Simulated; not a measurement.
# Sr2Cd4Ge4, PBE: a self-consistent calculation at fixed positions

Program: an electronic-structure code (development build), plane waves with its own PAW datasets. The cell is a crystal's, with a point defect. It was generated, and needn't be a real material.

## Input

Lengths are in Å, energies in eV and positions fractional. Keys for the starting density, mixing and convergence are left out.

```yaml
crystal:
  lattice:
    - [-2.208201, 2.185544, 5.756398]
    - [4.56183, -0.010783, 0.061249]
    - [-0.021567, 9.129187, -0.1602]
  atoms:
    - { symbol: Sr, position: [0.974581, 0.974694, 0.004376] }
    - { symbol: Sr, position: [0.994791, 0.01645, 0.510228] }
    - { symbol: Cd, position: [0.766483, 0.333714, 0.307081] }
    - { symbol: Ge, position: [0.782958, 0.40748, 0.820139] }
    - { symbol: Ge, position: [0.201736, 0.625251, 0.197156] }
    - { symbol: Ge, position: [0.221711, 0.618132, 0.688471] }
    - { symbol: Cd, position: [0.509015, 0.266683, 0.620481] }
    - { symbol: Ge, position: [0.489891, 0.232735, 0.13742] }
    - { symbol: Cd, position: [0.503445, 0.754558, 0.881978] }
    - { symbol: Cd, position: [0.489255, 0.718187, 0.372161] }
kpoints:
  mp_grid: { grid: [3, 4, 2], shift: [0.0, 0.5, 0.0] }
magnetization:
  spin_polarized: false
scf:
  occupations: { method: fermi_dirac }
  lower_state_search: "off"
hamiltonian:
  pseudopotentials: { kind: paw }
  xc: pbe
basis:
  ecutwfc: 420
```

## Result

- Free energy: -57288.5575 eV per cell, -5728.8557 eV per atom (its zero depends on the PAW datasets)
- Energy extrapolated to zero smearing: -57288.4823 eV per cell
- Valence electrons: 156
- k-points at the start of the run: 12
- Spin: not polarised

Electrons near each atom are the smooth valence density's integral over a sphere (radii in Å: Sr 1.40, Cd 1.40, Ge 1.40). The spheres may overlap, only waves up to 11 Å⁻¹ are summed, and the values aren't ionic charges.

| Atom | Electrons |
|---|---|
| Sr 1 | 8.02 |
| Sr 2 | 8.00 |
| Cd 3 | 18.98 |
| Ge 4 | 12.88 |
| Ge 5 | 12.85 |
| Ge 6 | 12.88 |
| Cd 7 | 18.78 |
| Ge 8 | 12.73 |
| Cd 9 | 18.75 |
| Cd 10 | 18.83 |

Long-wave Fourier components of the smooth valence density, as its integral over the cell times exp(-iG·r), in electrons:

| h k l | d, Å | Re | Im |
|---|---|---|---|
| 0 0 1 | 8.599 | -5.98 | -3.56 |
| 1 0 0 | 5.823 | -39.9 | 6.59 |
| 1 0 1 | 5.814 | 8.02 | -1.95 |
| 0 0 2 | 4.300 | -23.9 | 8.17 |
| 0 1 0 | 4.286 | -24.7 | 0.52 |
| 1 0 -1 | 4.209 | 1.45 | 2.81 |
| 1 -1 0 | 4.209 | -27.0 | 3.06 |
| 1 0 2 | 4.199 | -27.0 | -7.74 |
| 0 1 1 | 4.018 | -0.05 | 8.18 |
| 1 -1 1 | 3.998 | 2.07 | 9.20 |
| 0 1 -1 | 3.676 | 7.33 | 8.70 |
| 1 -1 -1 | 3.595 | -2.99 | -4.50 |
| 1 -1 2 | 3.232 | 1.28 | 0.75 |
| 0 1 2 | 3.219 | 0.82 | -0.50 |

This state isn't known to be the ground state.
